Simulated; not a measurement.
# O3Ta3Pb3, CAM-B3LYP: a self-consistent calculation at fixed positions

Program: an electronic-structure code (development build), plane waves with its own PAW datasets. The cell is a known structure type with other elements put in, at an estimated volume. It was generated, and needn't be a real material.

## Input

Lengths are in Å, energies in eV and positions fractional. Keys for the starting density, mixing and convergence are left out.

```yaml
crystal:
  lattice:
    - [8.929412, 0.0, 0.0]
    - [-4.464706, 7.733103, 0.0]
    - [0.0, 0.0, 4.934996]
  atoms:
    - { symbol: O, position: [0.0, 0.0, 0.5] }
    - { symbol: Ta, position: [0.0, 0.0, 0.0] }
    - { symbol: O, position: [0.3333, 0.6667, 0.5] }
    - { symbol: O, position: [0.6666, 0.3333, 0.5] }
    - { symbol: Ta, position: [0.3333, 0.6667, 0.0] }
    - { symbol: Ta, position: [0.6666, 0.3333, 0.0] }
    - { symbol: Pb, position: [0.5, 0.0, 0.0] }
    - { symbol: Pb, position: [0.5, 0.5, 0.0] }
    - { symbol: Pb, position: [0.0, 0.5, 0.0] }
kpoints:
  mp_grid: { grid: [1, 1, 2], shift: [0, 0, 0] }
magnetization:
  spin_polarized: false
scf:
  occupations: { method: fermi_dirac }
hamiltonian:
  pseudopotentials: { kind: paw }
  xc: cam_b3lyp
basis:
  ecutwfc: 420
```

## Result

The hybrid ran on the mesh above. Its free energy and density were then corrected to a 3×3×4 mesh, by adding the change that a BLYP run showed between the two meshes.

- Free energy: -67386.4034 eV per cell, -7487.3782 eV per atom (its zero depends on the PAW datasets)
- Valence electrons: 99
- k-points at the start of the run: 2
- Spin: not polarised

Electrons near each atom are the smooth valence density's integral over a sphere (radii in Å: O 0.95, Ta 1.40, Pb 1.40). The spheres may overlap, only waves up to 11 Å⁻¹ are summed, and the values aren't ionic charges.

| Atom | Electrons |
|---|---|
| O 1 | 5.43 |
| Ta 2 | 10.30 |
| O 3 | 5.42 |
| O 4 | 5.42 |
| Ta 5 | 11.00 |
| Ta 6 | 11.00 |
| Pb 7 | 12.26 |
| Pb 8 | 12.26 |
| Pb 9 | 12.26 |

Long-wave Fourier components of the smooth valence density, as its integral over the cell times exp(-iG·r), in electrons:

| h k l | d, Å | Re | Im |
|---|---|---|---|
| 0 1 0 | 7.733 | -12.5 | 0.00 |
| 1 0 0 | 7.733 | -12.6 | -0.01 |
| 1 -1 0 | 7.733 | -12.6 | -0.01 |
| 0 0 1 | 4.935 | 44.6 | 0.00 |
| 1 1 0 | 4.465 | 33.1 | 0.01 |
| 1 -2 0 | 4.465 | 33.1 | 0.01 |
| 2 -1 0 | 4.465 | 33.0 | 0.02 |
| 0 1 1 | 4.160 | -10.2 | 0.00 |
| 0 1 -1 | 4.160 | -10.2 | 0.00 |
| 1 0 1 | 4.160 | -10.2 | 0.00 |
| 1 0 -1 | 4.160 | -10.2 | 0.00 |
| 1 -1 1 | 4.160 | -10.2 | 0.00 |
| 1 -1 -1 | 4.160 | -10.2 | 0.00 |
| 0 2 0 | 3.867 | 27.2 | 0.00 |

This state isn't known to be the ground state.
